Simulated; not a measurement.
# Bi4O4Cl4, a composed functional: a self-consistent calculation at fixed positions

Program: an electronic-structure code (development build), plane waves with its own PAW datasets. The cell is strained, with displaced atoms. It was generated, and needn't be a real material.

## Input

Lengths are in Å, energies in eV and positions fractional. Keys for the starting density, mixing and convergence are left out.

```yaml
crystal:
  lattice:
    - [7.445495, 0.09353, 0.036877]
    - [0.046765, 3.865348, -0.027127]
    - [0.034934, -0.051394, 7.247362]
  atoms:
    - { symbol: Bi, position: [0.971756, 0.496134, 0.187873] }
    - { symbol: Bi, position: [0.546418, 0.584165, 0.13556] }
    - { symbol: Bi, position: [0.255664, 0.986581, 0.823437] }
    - { symbol: Bi, position: [0.762092, 0.955481, 0.840475] }
    - { symbol: O, position: [0.982797, 0.024929, 0.000121] }
    - { symbol: O, position: [0.511132, 0.943856, 0.984293] }
    - { symbol: O, position: [0.230537, 0.510629, 0.950158] }
    - { symbol: O, position: [0.757011, 0.449277, 0.987015] }
    - { symbol: Cl, position: [0.020102, 0.484836, 0.615099] }
    - { symbol: Cl, position: [0.459142, 0.53086, 0.645937] }
    - { symbol: Cl, position: [0.267462, 0.985697, 0.331374] }
    - { symbol: Cl, position: [0.72868, 0.949086, 0.362157] }
kpoints:
  mp_grid: { grid: [3, 5, 3], shift: [0.5, 0.5, 0.0] }
magnetization:
  spin_polarized: false
scf:
  occupations: { method: gaussian, width: 0.114 }
  lower_state_search: "off"
hamiltonian:
  pseudopotentials: { kind: paw }
  xc: { exchange: b88, correlation: lyp }
basis:
  ecutwfc: 420
```

## Result

- Free energy: -56314.0618 eV per cell, -4692.8385 eV per atom (its zero depends on the PAW datasets)
- Energy extrapolated to zero smearing: -56314.0618 eV per cell
- Valence electrons: 112
- k-points at the start of the run: 23
- Spin: not polarised

Electrons near each atom are the smooth valence density's integral over a sphere (radii in Å: Bi 1.40, O 0.95, Cl 1.28). The spheres may overlap, only waves up to 11 Å⁻¹ are summed, and the values aren't ionic charges.

| Atom | Electrons |
|---|---|
| Bi 1 | 12.65 |
| Bi 2 | 13.53 |
| Bi 3 | 12.85 |
| Bi 4 | 12.99 |
| O 5 | 5.77 |
| O 6 | 5.99 |
| O 7 | 5.72 |
| O 8 | 5.94 |
| Cl 9 | 6.25 |
| Cl 10 | 6.31 |
| Cl 11 | 6.23 |
| Cl 12 | 6.29 |

Long-wave Fourier components of the smooth valence density, as its integral over the cell times exp(-iG·r), in electrons:

| h k l | d, Å | Re | Im |
|---|---|---|---|
| 1 0 0 | 7.444 | 0.42 | 4.44 |
| 0 0 1 | 7.247 | 33.2 | 2.54 |
| 1 0 1 | 5.219 | 5.27 | 4.17 |
| 1 0 -1 | 5.167 | -8.93 | 7.30 |
| 0 1 0 | 3.864 | 0.49 | 10.2 |
| 2 0 0 | 3.722 | -2.43 | 0.66 |
| 0 0 2 | 3.623 | -2.40 | 4.14 |
| 1 1 0 | 3.465 | -4.66 | -9.88 |
| 0 1 -1 | 3.430 | 0.04 | -12.1 |
| 1 -1 0 | 3.395 | -0.74 | 6.39 |
| 0 1 1 | 3.390 | 2.40 | 17.8 |
| 2 0 1 | 3.324 | -4.02 | -19.0 |
| 2 0 -1 | 3.297 | 1.94 | 15.8 |
| 1 0 2 | 3.271 | 0.31 | 4.37 |

This state isn't known to be the ground state.
